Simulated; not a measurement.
# Ba4H4Br4, a composed functional: a self-consistent calculation at fixed positions

Program: an electronic-structure code (development build), plane waves with its own PAW datasets. The cell is strained, with displaced atoms. It was generated, and needn't be a real material.

## Input

Lengths are in Å, energies in eV and positions fractional. Keys for the starting density, mixing and convergence are left out.

```yaml
crystal:
  lattice:
    - [4.535023, 0.020161, -7.267524]
    - [-0.008412, 4.491348, -0.017556]
    - [4.491193, -0.036984, 7.240593]
  atoms:
    - { symbol: Ba, position: [0.377413, 0.477767, 0.590389] }
    - { symbol: Ba, position: [0.910302, 0.50725, 0.08802] }
    - { symbol: Ba, position: [0.351774, 0.992683, 0.179658] }
    - { symbol: Ba, position: [0.858407, 0.97045, 0.664601] }
    - { symbol: H, position: [0.975175, 0.930139, 0.986294] }
    - { symbol: H, position: [0.498129, 0.992449, 0.503036] }
    - { symbol: H, position: [0.234891, 0.493219, 0.213423] }
    - { symbol: H, position: [0.739885, 0.491433, 0.73978] }
    - { symbol: Br, position: [0.195639, 0.486297, 0.849514] }
    - { symbol: Br, position: [0.648517, 0.485115, 0.343306] }
    - { symbol: Br, position: [0.063468, 0.981896, 0.41226] }
    - { symbol: Br, position: [0.583352, 0.042152, 0.936691] }
kpoints:
  mp_grid: { grid: [3, 4, 3], shift: [0.5, 0.5, 0.0] }
magnetization:
  spin_polarized: false
scf:
  occupations: { method: fermi_dirac, width: 0.013 }
  lower_state_search: "off"
hamiltonian:
  pseudopotentials: { kind: paw }
  xc: { exchange: r2scan, correlation: pbesol }
basis:
  ecutwfc: 500
```

## Result

- Free energy: -35179.4774 eV per cell, -2931.6231 eV per atom (its zero depends on the PAW datasets)
- Energy extrapolated to zero smearing: -35179.4774 eV per cell
- Valence electrons: 72
- k-points at the start of the run: 18
- Spin: not polarised

Electrons near each atom are the smooth valence density's integral over a sphere (radii in Å: Ba 1.40, H 0.66, Br 1.40). The spheres may overlap, only waves up to 11 Å⁻¹ are summed, and the values aren't ionic charges.

| Atom | Electrons |
|---|---|
| Ba 1 | 7.33 |
| Ba 2 | 7.37 |
| Ba 3 | 7.37 |
| Ba 4 | 7.34 |
| H 5 | 0.69 |
| H 6 | 0.66 |
| H 7 | 0.68 |
| H 8 | 0.65 |
| Br 9 | 6.17 |
| Br 10 | 6.18 |
| Br 11 | 6.18 |
| Br 12 | 6.16 |

Long-wave Fourier components of the smooth valence density, as the integral over the cell of the density times exp(-iG·r), in electrons:

| h k l | d, Å | Re | Im |
|---|---|---|---|
| 1 0 0 | 7.685 | -0.02 | -1.47 |
| 0 0 1 | 7.643 | 0.26 | -1.11 |
| 1 0 -1 | 7.254 | 3.25 | -0.60 |
| 1 0 1 | 4.513 | -0.03 | 1.79 |
| 0 1 0 | 4.491 | -0.30 | -0.42 |
| 2 0 -1 | 4.273 | 1.39 | 2.43 |
| 1 0 -2 | 4.252 | 0.68 | 2.34 |
| 0 1 -1 | 3.885 | -1.17 | 0.09 |
| 1 1 0 | 3.879 | 0.27 | 4.71 |
| 1 -1 0 | 3.876 | 1.17 | -1.33 |
| 0 1 1 | 3.860 | -0.12 | -1.42 |
| 2 0 0 | 3.842 | 0.33 | 5.70 |
| 1 1 -1 | 3.832 | 0.88 | -2.45 |
| 0 0 2 | 3.822 | 0.77 | -2.92 |

This state isn't known to be the ground state.
